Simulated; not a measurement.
# Ga2P2, r2SCAN: a self-consistent calculation at fixed positions

Program: an electronic-structure code (development build), plane waves with its own PAW datasets. The cell is a known structure type with other elements put in, at an estimated volume, with no exact symmetry. It was generated, and needn't be a real material.

## Input

Lengths are in Å, energies in eV and positions fractional. Keys for the starting density, mixing and convergence are left out.

```yaml
crystal:
  lattice:
    - [-2.65219229, 5.34160507, 2.62752445]
    - [2.65142898, -0.01199078, 2.65074171]
    - [2.70803734, 2.73302413, -0.06859913]
  atoms:
    - { symbol: Ga, position: [0.999635, 0.93476, 0.021306] }
    - { symbol: Ga, position: [0.499947, 0.508148, 0.913093] }
    - { symbol: P, position: [0.099587, 0.32135, 0.290973] }
    - { symbol: P, position: [0.650799, 0.875441, 0.208601] }
kpoints:
  mp_grid: { grid: [3, 6, 6], shift: [0.0, 0.5, 0.5] }
magnetization:
  spin_polarized: false
scf:
  occupations: { method: fermi_dirac }
  lower_state_search: "off"
hamiltonian:
  pseudopotentials: { kind: paw }
  xc: r2scan
basis:
  ecutwfc: 500
```

## Result

- Free energy: -9100.1977 eV per cell, -2275.0494 eV per atom (its zero depends on the PAW datasets)
- Energy extrapolated to zero smearing: -9100.1976 eV per cell
- Valence electrons: 36
- k-points at the start of the run: 54
- Spin: not polarised

Electrons near each atom are the smooth valence density's integral over a sphere (radii in Å: Ga 1.40, P 1.39). The spheres may overlap, only waves up to 11 Å⁻¹ are summed, and the values aren't ionic charges.

| Atom | Electrons |
|---|---|
| Ga 1 | 12.66 |
| Ga 2 | 12.19 |
| P 3 | 4.78 |
| P 4 | 4.84 |

Long-wave Fourier components of the smooth valence density, as its integral over the cell times exp(-iG·r), in electrons:

| h k l | d, Å | Re | Im |
|---|---|---|---|
| 1 0 0 | 6.146 | 0.87 | 0.94 |
| 1 0 1 | 3.307 | 1.04 | -5.86 |
| 0 1 0 | 3.234 | -0.19 | 3.83 |
| 0 1 1 | 3.224 | 0.99 | -1.60 |
| 0 0 1 | 3.178 | 17.3 | -0.46 |
| 1 -1 0 | 3.090 | 18.3 | 0.67 |
| 2 0 0 | 3.073 | 18.4 | -3.63 |
| 1 1 1 | 3.072 | 16.3 | 10.6 |
| 2 0 1 | 2.704 | 13.0 | 3.34 |
| 1 -1 -1 | 2.679 | 13.1 | -5.87 |
| 1 1 0 | 2.678 | 13.7 | 2.57 |
| 1 0 -1 | 2.504 | 0.54 | 6.02 |
| 2 -1 0 | 2.449 | -0.79 | -3.32 |
| 2 1 1 | 2.435 | 0.30 | -1.29 |

This state isn't known to be the ground state.
